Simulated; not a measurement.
# Sb4Ir4Cd4Zn, a composed functional: a self-consistent calculation at fixed positions

Program: an electronic-structure code (development build), plane waves with its own PAW datasets. The cell is a crystal's, with a point defect. It was generated, and needn't be a real material.

## Input

Lengths are in Å, energies in eV and positions fractional. Keys for the starting density, mixing and convergence are left out.

```yaml
crystal:
  lattice:
    - [-6.730574, 3.375626, 3.339969]
    - [3.391514, -3.37259, 6.729355]
    - [3.36536, 3.365993, 0.009778]
  atoms:
    - { symbol: Sb, position: [0.00591, 0.983306, 0.976759] }
    - { symbol: Sb, position: [0.992317, 0.489082, 0.477245] }
    - { symbol: Sb, position: [0.515248, 0.761352, 0.272993] }
    - { symbol: Sb, position: [0.482484, 0.235502, 0.737994] }
    - { symbol: Ir, position: [0.097828, 0.187556, 0.53949] }
    - { symbol: Ir, position: [0.110944, 0.698246, 0.026082] }
    - { symbol: Ir, position: [0.621174, 0.949476, 0.829779] }
    - { symbol: Ir, position: [0.621528, 0.421702, 0.338994] }
    - { symbol: Cd, position: [0.233862, 0.373145, 0.149498] }
    - { symbol: Cd, position: [0.249771, 0.851622, 0.6023] }
    - { symbol: Cd, position: [0.730156, 0.099719, 0.346917] }
    - { symbol: Cd, position: [0.754328, 0.630878, 0.885066] }
    - { symbol: Zn, position: [0.380575, 0.032291, 0.216426] }
kpoints:
  mp_grid: { grid: [3, 3, 4], shift: [0.0, 0.0, 0.0] }
magnetization:
  spin_polarized: false
scf:
  occupations: { method: fermi_dirac, width: 0.1038 }
  lower_state_search: "off"
hamiltonian:
  pseudopotentials: { kind: paw }
  xc:
    exchange: { pbe: { weight: 1.0, kappa: 1.047, mu: 0.2134 } }
    correlation: pbe
basis:
  ecutwfc: 420
```

## Result

- Free energy: -109988.2598 eV per cell, -8460.6354 eV per atom (its zero depends on the PAW datasets)
- Energy extrapolated to zero smearing: -109988.1197 eV per cell
- Valence electrons: 220
- k-points at the start of the run: 19
- Spin: not polarised

Electrons near each atom are the smooth valence density's integral over a sphere (radii in Å: Sb 1.40, Ir 1.40, Cd 1.40, Zn 1.40). The spheres may overlap, only waves up to 11 Å⁻¹ are summed, and the values aren't ionic charges.

| Atom | Electrons |
|---|---|
| Sb 1 | 13.01 |
| Sb 2 | 12.95 |
| Sb 3 | 13.01 |
| Sb 4 | 12.99 |
| Ir 5 | 15.79 |
| Ir 6 | 15.86 |
| Ir 7 | 15.90 |
| Ir 8 | 15.72 |
| Cd 9 | 18.66 |
| Cd 10 | 18.76 |
| Cd 11 | 18.83 |
| Cd 12 | 18.67 |
| Zn 13 | 11.21 |

Long-wave Fourier components of the smooth valence density, as its integral over the cell times exp(-iG·r), in electrons:

| h k l | d, Å | Re | Im |
|---|---|---|---|
| 0 1 0 | 8.122 | 15.8 | 0.47 |
| 1 0 0 | 7.763 | -5.80 | -5.17 |
| 1 -1 0 | 6.194 | -10.7 | -7.60 |
| 1 1 0 | 5.168 | -14.6 | -0.23 |
| 0 0 1 | 4.554 | -1.38 | -14.2 |
| 1 0 -1 | 4.548 | 8.25 | -5.88 |
| 1 -1 -1 | 4.066 | 1.27 | -10.5 |
| 0 2 0 | 4.061 | 5.74 | 1.12 |
| 0 1 -1 | 4.058 | 13.1 | 13.2 |
| 1 -2 0 | 3.897 | -27.9 | 41.4 |
| 0 1 1 | 3.892 | -19.5 | 37.7 |
| 2 0 0 | 3.881 | -11.3 | -44.3 |
| 1 1 -1 | 3.877 | -18.0 | 33.4 |
| 2 -1 0 | 3.775 | 2.89 | 10.0 |

This state isn't known to be the ground state.
